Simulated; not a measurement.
# O8Li2Fe2P2, a composed functional: a self-consistent calculation at fixed positions

Program: an electronic-structure code (development build), plane waves with its own PAW datasets. The cell is disordered. It was generated, and needn't be a real material.

## Input

Lengths are in Å, energies in eV and positions fractional. Keys for the starting density, mixing and convergence are left out.

```yaml
crystal:
  lattice:
    - [6.0495, 0.105302, 0.407449]
    - [0.381337, 4.569576, 0.064447]
    - [-1.024502, -0.053998, 5.508187]
  atoms:
    - { symbol: O, position: [0.995162, 0.51928, 0.941477] }
    - { symbol: O, position: [0.345634, 0.884824, 0.835446] }
    - { symbol: O, position: [0.133504, 0.340736, 0.363902] }
    - { symbol: O, position: [0.897895, 0.787931, 0.708346] }
    - { symbol: Li, position: [0.874811, 0.265862, 0.609509] }
    - { symbol: Li, position: [0.776419, 0.823088, 0.155076] }
    - { symbol: Fe, position: [0.497074, 0.282283, 0.288501] }
    - { symbol: Fe, position: [0.162382, 0.826729, 0.455869] }
    - { symbol: P, position: [0.10414, 0.084997, 0.044125] }
    - { symbol: P, position: [0.571062, 0.688078, 0.604562] }
    - { symbol: O, position: [0.404286, 0.821676, 0.1681] }
    - { symbol: O, position: [0.519203, 0.555376, 0.953741] }
    - { symbol: O, position: [0.768462, 0.289524, 0.012751] }
    - { symbol: O, position: [0.323078, 0.25626, 0.707545] }
kpoints:
  mp_grid: { grid: [3, 4, 3], shift: [0.0, 0.5, 0.5] }
magnetization:
  spin_polarized: false
scf:
  occupations: { method: fermi_dirac, width: 0.0114 }
  lower_state_search: "off"
hamiltonian:
  pseudopotentials: { kind: paw }
  xc:
    exchange: { pbe: { weight: 1.0, kappa: 0.57, mu: 0.2574 } }
    correlation: pbe
basis:
  ecutwfc: 420
```

## Result

- Free energy: -15429.3883 eV per cell, -1102.0992 eV per atom (its zero depends on the PAW datasets)
- Energy extrapolated to zero smearing: -15429.3845 eV per cell
- Valence electrons: 96
- k-points at the start of the run: 18
- Spin: not polarised

Electrons near each atom are the smooth valence density's integral over a sphere (radii in Å: O 0.95, Li 1.40, Fe 1.40, P 1.39). The spheres may overlap, only waves up to 11 Å⁻¹ are summed, and the values aren't ionic charges.

| Atom | Electrons |
|---|---|
| O 1 | 5.39 |
| O 2 | 5.45 |
| O 3 | 5.44 |
| O 4 | 5.44 |
| Li 5 | 2.81 |
| Li 6 | 2.80 |
| Fe 7 | 15.14 |
| Fe 8 | 15.25 |
| P 9 | 4.38 |
| P 10 | 4.28 |
| O 11 | 5.47 |
| O 12 | 5.42 |
| O 13 | 5.42 |
| O 14 | 5.29 |

Long-wave Fourier components of the smooth valence density, as its integral over the cell times exp(-iG·r), in electrons:

| h k l | d, Å | Re | Im |
|---|---|---|---|
| 1 0 0 | 5.992 | -6.40 | -16.1 |
| 0 0 1 | 5.565 | -2.26 | -7.54 |
| 0 1 0 | 4.562 | -1.28 | 0.63 |
| 1 0 -1 | 4.336 | -2.01 | 3.34 |
| 1 0 1 | 3.860 | -9.74 | 23.2 |
| 1 1 0 | 3.820 | 9.77 | 1.26 |
| 0 1 1 | 3.530 | -17.6 | -3.70 |
| 0 1 -1 | 3.527 | 3.03 | -4.01 |
| 1 -1 0 | 3.466 | -3.80 | -18.8 |
| 1 1 -1 | 3.263 | -11.5 | -3.97 |
| 1 1 1 | 3.047 | 3.17 | -16.7 |
| 1 -1 -1 | 3.036 | 1.00 | 6.11 |
| 2 0 0 | 2.996 | 8.38 | 1.39 |
| 1 -1 1 | 2.856 | -7.25 | 11.9 |

This state isn't known to be the ground state.
